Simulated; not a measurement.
# Eu2Cl4, PBE: a self-consistent calculation at fixed positions

Program: an electronic-structure code (development build), plane waves with its own PAW datasets. The cell is a known structure type with other elements put in, at an estimated volume. It was generated, and needn't be a real material.

## Input

Lengths are in Å, energies in eV and positions fractional. Keys for the starting density, mixing and convergence are left out.

```yaml
crystal:
  lattice:
    - [3.49000712, 3.49000712, 0.0]
    - [-3.49000712, 3.49000712, 0.0]
    - [0.0, 0.0, 6.98001424]
  atoms:
    - { symbol: Eu, position: [0.0, 0.0, 0.0], spin: 7.0 }
    - { symbol: Eu, position: [0.5, 0.5, 0.5], spin: 7.0 }
    - { symbol: Cl, position: [0.5, 0.0, 0.25] }
    - { symbol: Cl, position: [0.0, 0.5, 0.75] }
    - { symbol: Cl, position: [0.5, 0.0, 0.75] }
    - { symbol: Cl, position: [0.0, 0.5, 0.25] }
kpoints:
  mp_grid: { grid: [4, 4, 3], shift: [0.5, 0.5, 0.0] }
magnetization:
  spin_polarized: true
scf:
  occupations: { method: fermi_dirac }
hamiltonian:
  pseudopotentials: { kind: paw }
  xc: pbe
basis:
  ecutwfc: 420
```

## Result

- Free energy: -21865.2751 eV per cell, -3644.2125 eV per atom (its zero depends on the PAW datasets)
- Energy extrapolated to zero smearing: -21865.2740 eV per cell
- Valence electrons: 62
- k-points at the start of the run: 6
- Spin: collinear
- Total spin moment of the cell: about 14.0 μB

Electrons near each atom are the smooth valence density's integral over a sphere (radii in Å: Eu 1.40, Cl 1.28). The spheres may overlap, only waves up to 11 Å⁻¹ are summed, and the values aren't ionic charges. The spin moments are the program's own, from other spheres that don't overlap.

| Atom | Electrons | Spin moment, μB |
|---|---|---|
| Eu 1 | 14.77 | 6.88 |
| Eu 2 | 14.77 | 6.88 |
| Cl 3 | 6.25 | -0.01 |
| Cl 4 | 6.25 | -0.01 |
| Cl 5 | 6.25 | -0.01 |
| Cl 6 | 6.25 | -0.01 |

Long-wave Fourier components of the smooth valence density, as the integral over the cell of the density times exp(-iG·r), in electrons:

| h k l | d, Å | Re | Im |
|---|---|---|---|
| 0 1 1 | 4.030 | 24.0 | 0.00 |
| 0 1 -1 | 4.030 | 24.0 | 0.00 |
| 1 0 1 | 4.030 | 24.0 | 0.00 |
| 1 0 -1 | 4.030 | 24.0 | 0.00 |
| 0 0 2 | 3.490 | 4.85 | 0.00 |
| 1 1 0 | 3.490 | 4.85 | 0.00 |
| 1 -1 0 | 3.490 | 4.85 | 0.00 |
| 0 2 0 | 2.468 | 26.3 | 0.00 |
| 1 1 2 | 2.468 | 26.3 | 0.00 |
| 1 1 -2 | 2.468 | 26.3 | 0.00 |
| 1 -1 2 | 2.468 | 26.3 | 0.00 |
| 1 -1 -2 | 2.468 | 26.3 | 0.00 |
| 2 0 0 | 2.468 | 26.3 | 0.00 |
| 1 -2 1 | 2.105 | 13.2 | 0.00 |

This state isn't known to be the ground state.
